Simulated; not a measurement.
# MgCs, HSE06 with spin-orbit coupling: a self-consistent calculation at fixed positions

Program: an electronic-structure code (development build), plane waves with its own PAW datasets. The cell is a known structure type with other elements put in, then strained and with its atoms displaced. It was generated, and needn't be a real material.

## Input

Lengths are in Å, energies in eV and positions fractional. Keys for the starting density, mixing and convergence are left out.

```yaml
crystal:
  lattice:
    - [4.13287, 0.088114, -0.031173]
    - [0.088114, 4.061712, -0.062519]
    - [-0.031173, -0.062519, 3.788463]
  atoms:
    - { symbol: Mg, position: [0.458425, 0.443605, 0.459686] }
    - { symbol: Cs, position: [0.981943, 0.98806, 0.022952] }
kpoints:
  mp_grid: { grid: [3, 3, 3], shift: [0, 0, 0] }
magnetization:
  noncollinear: true
  spin_orbit: true
scf:
  occupations: { method: fermi_dirac, width: 0.075 }
hamiltonian:
  pseudopotentials: { kind: paw_fr }
  xc: hse06
basis:
  ecutwfc: 420
```

## Result

The hybrid ran on the mesh above. Its free energy and density were then corrected to a 4×5×5 mesh, by adding the change that a PBE run showed between the two meshes.

- Free energy: -7596.3072 eV per cell, -3798.1536 eV per atom (its zero depends on the PAW datasets)
- Valence electrons: 19
- k-points at the start of the run: 14
- Spin: spinor wavefunctions, with every site's spin moment under 0.01 μB

Electrons near each atom are the smooth valence density's integral over a sphere (radii in Å: Mg 1.40, Cs 1.40). The spheres may overlap, only waves up to 11 Å⁻¹ are summed, and the values aren't ionic charges.

| Atom | Electrons |
|---|---|
| Mg 1 | 8.90 |
| Cs 2 | 6.76 |

Long-wave Fourier components of the smooth valence density, as its integral over the cell times exp(-iG·r), in electrons:

| h k l | d, Å | Re | Im |
|---|---|---|---|
| 1 0 0 | 4.130 | -3.02 | -1.53 |
| 0 1 0 | 4.057 | -2.83 | -2.40 |
| 0 0 1 | 3.787 | -3.29 | -2.53 |
| 1 1 0 | 2.958 | 8.53 | 4.58 |
| 1 -1 0 | 2.834 | 9.48 | -0.54 |
| 0 1 -1 | 2.813 | 9.30 | 1.25 |
| 1 0 -1 | 2.812 | 9.34 | 0.71 |
| 1 0 1 | 2.771 | 8.39 | 3.27 |
| 0 1 1 | 2.726 | 7.93 | 3.69 |
| 1 1 -1 | 2.370 | -4.38 | -1.71 |
| 1 1 1 | 2.294 | -2.61 | -4.69 |
| 1 -1 1 | 2.282 | -4.75 | -1.13 |
| 1 -1 -1 | 2.256 | -4.53 | 2.33 |
| 2 0 0 | 2.065 | 5.82 | 3.10 |

This state isn't known to be the ground state.
